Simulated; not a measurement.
# Ni3Fe, RPBE +U: a self-consistent calculation at fixed positions

Program: an electronic-structure code (development build), plane waves with its own PAW datasets. The cell is a known structure type with other elements put in, at an estimated volume. It was generated, and needn't be a real material.

## Input

Lengths are in Å, energies in eV and positions fractional. Keys for the starting density, mixing and convergence are left out.

```yaml
crystal:
  lattice:
    - [3.57740754, 0.0, 0.0]
    - [0.0, 3.57740754, 0.0]
    - [0.0, 0.0, 3.57740754]
  atoms:
    - { symbol: Ni, position: [0.0, 0.5, 0.5], spin: 2, spin_axis: [0.0, 0.0, 1.0] }
    - { symbol: Ni, position: [0.5, 0.0, 0.5], spin: -2, spin_axis: [0.0, 0.0, 1.0] }
    - { symbol: Ni, position: [0.5, 0.5, 0.0], spin: 2, spin_axis: [0.0, 0.0, 1.0] }
    - { symbol: Fe, position: [0.0, 0.0, 0.0], spin: -4, spin_axis: [0.0, 0.0, 1.0] }
kpoints:
  mp_grid: { grid: [5, 5, 5], shift: [0.0, 0.0, 0.0] }
magnetization:
  noncollinear: true
  spin_orbit: false
scf:
  occupations: { method: fermi_dirac }
hamiltonian:
  pseudopotentials: { kind: paw }
  xc: rpbe
  hubbard:
    projectors: all-electron-ortho-atomic
    sites:
      - { species: Fe, l: d, u_eff: 3.86 }
      - { species: Ni, l: d, u_eff: 6.47 }
basis:
  ecutwfc: 420
```

## Result

- Free energy: -22009.9640 eV per cell, -5502.4910 eV per atom (its zero depends on the PAW datasets)
- Energy extrapolated to zero smearing: -22009.9340 eV per cell
- Valence electrons: 70
- k-points at the start of the run: 27
- Spin: spinor wavefunctions
- Total spin moment of the cell: about (0.0, 0.0, -5.2) μB

Electrons near each atom are the smooth valence density's integral over a sphere (radii in Å: Ni 1.38, Fe 1.40). The spheres may overlap, only waves up to 11 Å⁻¹ are summed, and the values aren't ionic charges. The spin moments are the program's own, under a smooth weight round each atom that overlaps its neighbours', so an atom can show some of a neighbour's spin and they needn't add up to the total.

| Atom | Electrons | Spin moment (x, y, z), μB |
|---|---|---|
| Ni 1 | 17.85 | 0.00, 0.00, -0.93 |
| Ni 2 | 18.04 | 0.00, 0.00, -0.21 |
| Ni 3 | 17.85 | 0.00, 0.00, -0.93 |
| Fe 4 | 15.65 | 0.00, 0.00, -3.11 |

Eigenvalues of the Hubbard occupation matrices (spin and orbital together):

- Ni 1 3d: 0.12 0.93 0.94 0.94 0.97 0.97 0.97 0.98 0.98 0.99
- Ni 2 3d: 0.85 0.85 0.91 0.93 0.94 0.94 0.94 0.95 0.95 0.95
- Ni 3 3d: 0.12 0.93 0.94 0.94 0.97 0.97 0.97 0.98 0.98 0.99
- Fe 4 3d: 0.09 0.11 0.24 0.24 0.89 0.97 0.99 0.99 0.99 0.99

Long-wave Fourier components of the smooth valence density, as its integral over the cell times exp(-iG·r), in electrons:

| h k l | d, Å | Re | Im |
|---|---|---|---|
| 0 0 1 | 3.577 | -2.38 | 0.00 |
| 0 1 0 | 3.577 | -2.15 | 0.00 |
| 1 0 0 | 3.577 | -2.38 | 0.00 |
| 0 1 1 | 2.530 | -2.37 | 0.00 |
| 0 1 -1 | 2.530 | -2.37 | 0.00 |
| 1 0 1 | 2.530 | -2.16 | 0.00 |
| 1 0 -1 | 2.530 | -2.16 | 0.00 |
| 1 1 0 | 2.530 | -2.37 | 0.00 |
| 1 -1 0 | 2.530 | -2.37 | 0.00 |
| 1 1 1 | 2.065 | 41.0 | 0.00 |
| 1 1 -1 | 2.065 | 41.0 | 0.00 |
| 1 -1 1 | 2.065 | 41.0 | 0.00 |
| 1 -1 -1 | 2.065 | 41.0 | 0.00 |
| 0 0 2 | 1.789 | 35.9 | 0.00 |

A later search on this cell and these settings reached a state 102 meV per atom lower, so the state above isn't the ground state.
